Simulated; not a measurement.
# Pb3W, a composed functional: a self-consistent calculation at fixed positions

Program: an electronic-structure code (development build), plane waves with its own PAW datasets. The cell is a known structure type with other elements put in, at an estimated volume. It was generated, and needn't be a real material.

## Input

Lengths are in Å, energies in eV and positions fractional. Keys for the starting density, mixing and convergence are left out.

```yaml
crystal:
  lattice:
    - [4.6787473, 0.0, 0.0]
    - [0.0, 4.6787473, 0.0]
    - [0.0, 0.0, 4.74484491]
  atoms:
    - { symbol: Pb, position: [0.5, 0.5, 0.0] }
    - { symbol: Pb, position: [0.0, 0.5, 0.5] }
    - { symbol: Pb, position: [0.5, 0.0, 0.5] }
    - { symbol: W, position: [0.0, 0.0, 0.0], spin: 1.0 }
kpoints:
  mp_grid: { grid: [2, 2, 2], shift: [0, 0, 0] }
magnetization:
  spin_polarized: true
scf:
  occupations: { method: fermi_dirac }
hamiltonian:
  pseudopotentials: { kind: paw }
  xc:
    exchange: pbe
    correlation: pbe
    exx: { coeff: 0.178, omega: 0.121 }
basis:
  ecutwfc: 420
```

## Result

The hybrid ran on the mesh above. Its free energy and density were then corrected to a 4×4×4 mesh, by adding the change that a PBE run showed between the two meshes.

- Free energy: -46108.2572 eV per cell, -11527.0643 eV per atom (its zero depends on the PAW datasets)
- Valence electrons: 56
- k-points at the start of the run: 6
- Spin: collinear
- Total spin moment of the cell: about 2.7 μB

Electrons near each atom are the smooth valence density's integral over a sphere (radii in Å: Pb 1.40, W 1.40). The spheres may overlap, only waves up to 11 Å⁻¹ are summed, and the values aren't ionic charges. The spin moments are the program's own, from other spheres that don't overlap.

| Atom | Electrons | Spin moment, μB |
|---|---|---|
| Pb 1 | 12.02 | 0.03 |
| Pb 2 | 12.04 | 0.01 |
| Pb 3 | 12.04 | 0.01 |
| W 4 | 12.02 | 2.83 |

Long-wave Fourier components of the smooth valence density, as its integral over the cell times exp(-iG·r), in electrons:

| h k l | d, Å | Re | Im |
|---|---|---|---|
| 0 1 0 | 4.679 | 0.04 | 0.00 |
| 1 0 0 | 4.679 | 0.04 | 0.00 |
| 0 1 1 | 3.332 | -0.16 | 0.00 |
| 0 1 -1 | 3.332 | -0.16 | 0.00 |
| 1 0 1 | 3.332 | -0.16 | 0.00 |
| 1 0 -1 | 3.332 | -0.16 | 0.00 |
| 1 1 0 | 3.308 | -0.18 | 0.00 |
| 1 -1 0 | 3.308 | -0.18 | 0.00 |
| 1 1 1 | 2.714 | 26.5 | 0.00 |
| 1 1 -1 | 2.714 | 26.5 | 0.00 |
| 1 -1 1 | 2.714 | 26.5 | 0.00 |
| 1 -1 -1 | 2.714 | 26.5 | 0.00 |
| 0 0 2 | 2.372 | 22.0 | 0.00 |
| 0 2 0 | 2.339 | 21.7 | 0.00 |

This state isn't known to be the ground state.
